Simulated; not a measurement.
# Mn3ZnN, r2SCAN: a self-consistent calculation at fixed positions

Program: an electronic-structure code (development build), plane waves with its own PAW datasets. The cell matches entry 1009051 of the Crystallography Open Database, at 0.984 times its volume per atom.

## Input

Lengths are in Å, energies in eV and positions fractional. Keys for the starting density, mixing and convergence are left out.

```yaml
crystal:
  lattice:
    - [3.881351, 0.0, 0.0]
    - [0.0, 3.881351, 0.0]
    - [0.0, 0.0, 3.881351]
  atoms:
    - { symbol: Mn, position: [0.0, 0.5, 0.5] }
    - { symbol: Mn, position: [0.5, 0.0, 0.5] }
    - { symbol: Mn, position: [0.5, 0.5, 0.0] }
    - { symbol: Zn, position: [0.0, 0.0, 0.0] }
    - { symbol: "N", position: [0.5, 0.5, 0.5] }
kpoints:
  mp_grid: { grid: [5, 5, 5], shift: [0.5, 0.5, 0.5] }
magnetization:
  spin_polarized: false
scf:
  occupations: { method: fermi_dirac }
  lower_state_search: "off"
hamiltonian:
  pseudopotentials: { kind: paw }
  xc: r2scan
basis:
  ecutwfc: 500
```

## Result

- Free energy: -15421.2603 eV per cell, -3084.2521 eV per atom (its zero depends on the PAW datasets)
- Energy extrapolated to zero smearing: -15421.1222 eV per cell
- Valence electrons: 62
- k-points at the start of the run: 10
- Spin: not polarised

Electrons near each atom are the smooth valence density's integral over a sphere (radii in Å: Mn 1.40, Zn 1.40, N 1.02). The spheres may overlap, only waves up to 11 Å⁻¹ are summed, and the values aren't ionic charges.

| Atom | Electrons |
|---|---|
| Mn 1 | 14.97 |
| Mn 2 | 14.97 |
| Mn 3 | 14.97 |
| Zn 4 | 11.48 |
| N 5 | 5.21 |

Long-wave Fourier components of the smooth valence density, as its integral over the cell times exp(-iG·r), in electrons:

| h k l | d, Å | Re | Im |
|---|---|---|---|
| 0 0 1 | 3.881 | -6.17 | 0.00 |
| 0 1 0 | 3.881 | -6.17 | 0.00 |
| 1 0 0 | 3.881 | -6.17 | 0.00 |
| 0 1 1 | 2.744 | 1.26 | 0.00 |
| 0 1 -1 | 2.744 | 1.26 | 0.00 |
| 1 0 1 | 2.744 | 1.26 | 0.00 |
| 1 0 -1 | 2.744 | 1.26 | 0.00 |
| 1 1 0 | 2.744 | 1.26 | 0.00 |
| 1 -1 0 | 2.744 | 1.26 | 0.00 |
| 1 1 1 | 2.241 | 29.4 | 0.00 |
| 1 1 -1 | 2.241 | 29.4 | 0.00 |
| 1 -1 1 | 2.241 | 29.4 | 0.00 |
| 1 -1 -1 | 2.241 | 29.4 | 0.00 |
| 0 0 2 | 1.941 | 29.9 | 0.00 |

This state isn't known to be the ground state.
